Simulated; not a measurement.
# La2Sm2Si4, PBE +U: a self-consistent calculation at fixed positions

Program: an electronic-structure code (development build), plane waves with its own PAW datasets. The cell is a known structure type with other elements put in, at an estimated volume. It was generated, and needn't be a real material.

## Input

Lengths are in Å, energies in eV and positions fractional. Keys for the starting density, mixing and convergence are left out.

```yaml
crystal:
  lattice:
    - [4.53351777, 0.0, 0.0]
    - [2.26675889, -9.56246619, 0.0]
    - [0.0, 0.0, -4.40587386]
  atoms:
    - { symbol: La, position: [0.1052, 0.7896, 0.75] }
    - { symbol: La, position: [0.8948, 0.2104, 0.25] }
    - { symbol: Sm, position: [0.7478, 0.5044, 0.75], spin: 5.0 }
    - { symbol: Sm, position: [0.2522, 0.4956, 0.25], spin: 5.0 }
    - { symbol: Si, position: [0.455, 0.09, 0.75] }
    - { symbol: Si, position: [0.545, 0.91, 0.25] }
    - { symbol: Si, position: [0.316, 0.368, 0.75] }
    - { symbol: Si, position: [0.684, 0.632, 0.25] }
kpoints:
  mp_grid: { grid: [4, 2, 4], shift: [0.5, 0.5, 0.5] }
magnetization:
  spin_polarized: true
scf:
  occupations: { method: fermi_dirac }
hamiltonian:
  pseudopotentials: { kind: paw }
  xc: pbe
  hubbard:
    projectors: all-electron-ortho-atomic
    sites: [{ species: Sm, l: f, u_eff: 4.69 }]
basis:
  ecutwfc: 420
```

## Result

- Free energy: -31529.2139 eV per cell, -3941.1517 eV per atom (its zero depends on the PAW datasets)
- Energy extrapolated to zero smearing: -31529.0897 eV per cell
- Valence electrons: 70
- k-points at the start of the run: 16 (the crystal's symmetry wasn't imposed)
- Spin: collinear
- Total spin moment of the cell: about 11.2 μB

Electrons near each atom are the smooth valence density's integral over a sphere (radii in Å: La 1.40, Sm 1.40, Si 1.40). The spheres may overlap, only waves up to 11 Å⁻¹ are summed, and the values aren't ionic charges. The spin moments are the program's own, from other spheres that don't overlap.

| Atom | Electrons | Spin moment, μB |
|---|---|---|
| La 1 | 8.16 | 0.03 |
| La 2 | 8.16 | 0.03 |
| Sm 3 | 14.27 | 5.18 |
| Sm 4 | 14.27 | 5.17 |
| Si 5 | 3.01 | 0.01 |
| Si 6 | 3.01 | 0.01 |
| Si 7 | 3.75 | -0.02 |
| Si 8 | 3.75 | -0.02 |

Long-wave Fourier components of the smooth valence density, as its integral over the cell times exp(-iG·r), in electrons:

| h k l | d, Å | Re | Im |
|---|---|---|---|
| 0 1 0 | 9.562 | -23.8 | 0.00 |
| 0 2 0 | 4.781 | 13.7 | 0.00 |
| 1 1 0 | 4.411 | 3.88 | 0.00 |
| 1 0 0 | 4.411 | 3.88 | 0.00 |
| 0 1 1 | 4.002 | -6.92 | 0.00 |
| 0 1 -1 | 4.002 | 6.92 | 0.00 |
| 1 2 0 | 3.695 | -2.22 | 0.00 |
| 1 -1 0 | 3.695 | -2.22 | 0.00 |
| 0 2 1 | 3.240 | -3.57 | 0.00 |
| 0 2 -1 | 3.240 | 3.56 | 0.00 |
| 0 3 0 | 3.188 | -22.6 | 0.00 |
| 1 1 1 | 3.117 | 9.87 | 0.00 |
| 1 1 -1 | 3.117 | -9.87 | 0.00 |
| 1 0 1 | 3.117 | -9.88 | 0.00 |

This state isn't known to be the ground state. An open f shell has many self-consistent states, and a run often ends in a higher one.
